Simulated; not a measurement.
# CdAg, PBE: a self-consistent calculation at fixed positions

Program: an electronic-structure code (development build), plane waves with its own PAW datasets. The cell is a crystal's, with a point defect. It was generated, and needn't be a real material.

## Input

Lengths are in Å, energies in eV and positions fractional. Keys for the starting density, mixing and convergence are left out.

```yaml
crystal:
  lattice:
    - [3.39387, 0.013842, -0.022469]
    - [0.013842, 3.404462, -0.009292]
    - [-0.022469, -0.009292, 3.379232]
  atoms:
    - { symbol: Cd, position: [0.055708, 0.054846, 0.93118] }
    - { symbol: Ag, position: [0.498209, 0.484243, 0.489768] }
kpoints:
  mp_grid: { grid: [5, 5, 5], shift: [0.5, 0.5, 0.0] }
magnetization:
  spin_polarized: false
scf:
  occupations: { method: cold, width: 0.0582 }
  lower_state_search: "off"
hamiltonian:
  pseudopotentials: { kind: paw }
  xc: pbe
basis:
  ecutwfc: 420
```

## Result

- Free energy: -15844.8858 eV per cell, -7922.4429 eV per atom (its zero depends on the PAW datasets)
- Energy extrapolated to zero smearing: -15844.8858 eV per cell
- Valence electrons: 39
- k-points at the start of the run: 63
- Spin: not polarised

Electrons near each atom are the smooth valence density's integral over a sphere (radii in Å: Cd 1.40, Ag 1.40). The spheres may overlap, only waves up to 11 Å⁻¹ are summed, and the values aren't ionic charges.

| Atom | Electrons |
|---|---|
| Cd 1 | 18.79 |
| Ag 2 | 18.08 |

Long-wave Fourier components of the smooth valence density, as its integral over the cell times exp(-iG·r), in electrons:

| h k l | d, Å | Re | Im |
|---|---|---|---|
| 0 1 0 | 3.404 | 0.02 | -6.30 |
| 1 0 0 | 3.394 | -0.07 | -5.15 |
| 0 0 1 | 3.379 | -0.50 | 5.20 |
| 1 1 0 | 2.413 | 19.0 | -6.07 |
| 1 0 -1 | 2.410 | 18.4 | -8.49 |
| 0 1 -1 | 2.405 | 18.4 | -7.52 |
| 1 -1 0 | 2.394 | 21.5 | -0.97 |
| 0 1 1 | 2.392 | 21.3 | 2.66 |
| 1 0 1 | 2.379 | 21.3 | 1.69 |
| 1 1 -1 | 1.976 | -4.30 | -8.61 |
| 1 -1 -1 | 1.958 | 0.13 | -2.59 |
| 1 1 1 | 1.952 | 0.70 | -3.73 |
| 1 -1 1 | 1.948 | 0.08 | 3.90 |
| 0 2 0 | 1.702 | 12.1 | -3.40 |

This state isn't known to be the ground state.
